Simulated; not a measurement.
# Sc2O3Cu2, a composed functional: a self-consistent calculation at fixed positions

Program: an electronic-structure code (development build), plane waves with its own PAW datasets. The cell is a crystal's, with a point defect. It was generated, and needn't be a real material.

## Input

Lengths are in Å, energies in eV and positions fractional. Keys for the starting density, mixing and convergence are left out.

```yaml
crystal:
  lattice:
    - [1.673182, 2.8845, 0.01731]
    - [-1.65624, 2.874719, 0.048911]
    - [-0.11099, 0.134284, 11.669562]
  atoms:
    - { symbol: Sc, position: [0.002875, 0.979344, 0.000648] }
    - { symbol: Sc, position: [0.003811, 0.97432, 0.502784] }
    - { symbol: O, position: [0.330978, 0.342646, 0.095544] }
    - { symbol: O, position: [0.637652, 0.661857, 0.598485] }
    - { symbol: O, position: [0.621646, 0.65718, 0.919927] }
    - { symbol: Cu, position: [0.318664, 0.349228, 0.254129] }
    - { symbol: Cu, position: [0.648009, 0.671702, 0.758869] }
kpoints:
  mp_grid: { grid: [4, 4, 1], shift: [0, 0, 0] }
magnetization:
  spin_polarized: false
scf:
  occupations: { method: fermi_dirac, width: 0.0182 }
hamiltonian:
  pseudopotentials: { kind: paw }
  xc:
    exchange: pbe
    correlation: pbe
    exx: { coeff: 0.195, omega: 0.195 }
basis:
  ecutwfc: 420
```

## Result

The hybrid ran on the mesh above. Its free energy and density were then corrected to a 6×6×2 mesh, by adding the change that a PBE run showed between the two meshes.

- Free energy: -19228.1702 eV per cell, -2746.8815 eV per atom (its zero depends on the PAW datasets)
- Valence electrons: 78
- k-points at the start of the run: 10
- Spin: not polarised

Electrons near each atom are the smooth valence density's integral over a sphere (radii in Å: Sc 1.40, O 0.95, Cu 1.40). The spheres may overlap, only waves up to 11 Å⁻¹ are summed, and the values aren't ionic charges.

| Atom | Electrons |
|---|---|
| Sc 1 | 9.77 |
| Sc 2 | 9.40 |
| O 3 | 5.74 |
| O 4 | 5.70 |
| O 5 | 5.78 |
| Cu 6 | 18.44 |
| Cu 7 | 18.79 |

Long-wave Fourier components of the smooth valence density, as its integral over the cell times exp(-iG·r), in electrons:

| h k l | d, Å | Re | Im |
|---|---|---|---|
| 0 0 1 | 11.666 | 5.80 | 2.97 |
| 0 0 2 | 5.833 | -9.89 | -3.25 |
| 0 0 3 | 3.889 | -0.67 | 5.41 |
| 0 0 4 | 2.916 | 31.9 | -6.99 |
| 1 0 0 | 2.890 | -10.8 | 0.66 |
| 1 1 0 | 2.879 | -5.46 | -3.55 |
| 0 1 0 | 2.874 | -10.5 | 6.38 |
| 1 1 1 | 2.810 | 30.4 | 2.64 |
| 0 1 1 | 2.809 | -32.2 | -1.34 |
| 1 0 -1 | 2.808 | 27.2 | 2.26 |
| 1 0 1 | 2.802 | -32.1 | -6.46 |
| 1 1 -1 | 2.780 | -32.8 | 0.43 |
| 0 1 -1 | 2.773 | 27.4 | -2.50 |
| 0 1 2 | 2.607 | 19.0 | 3.19 |

This state isn't known to be the ground state.
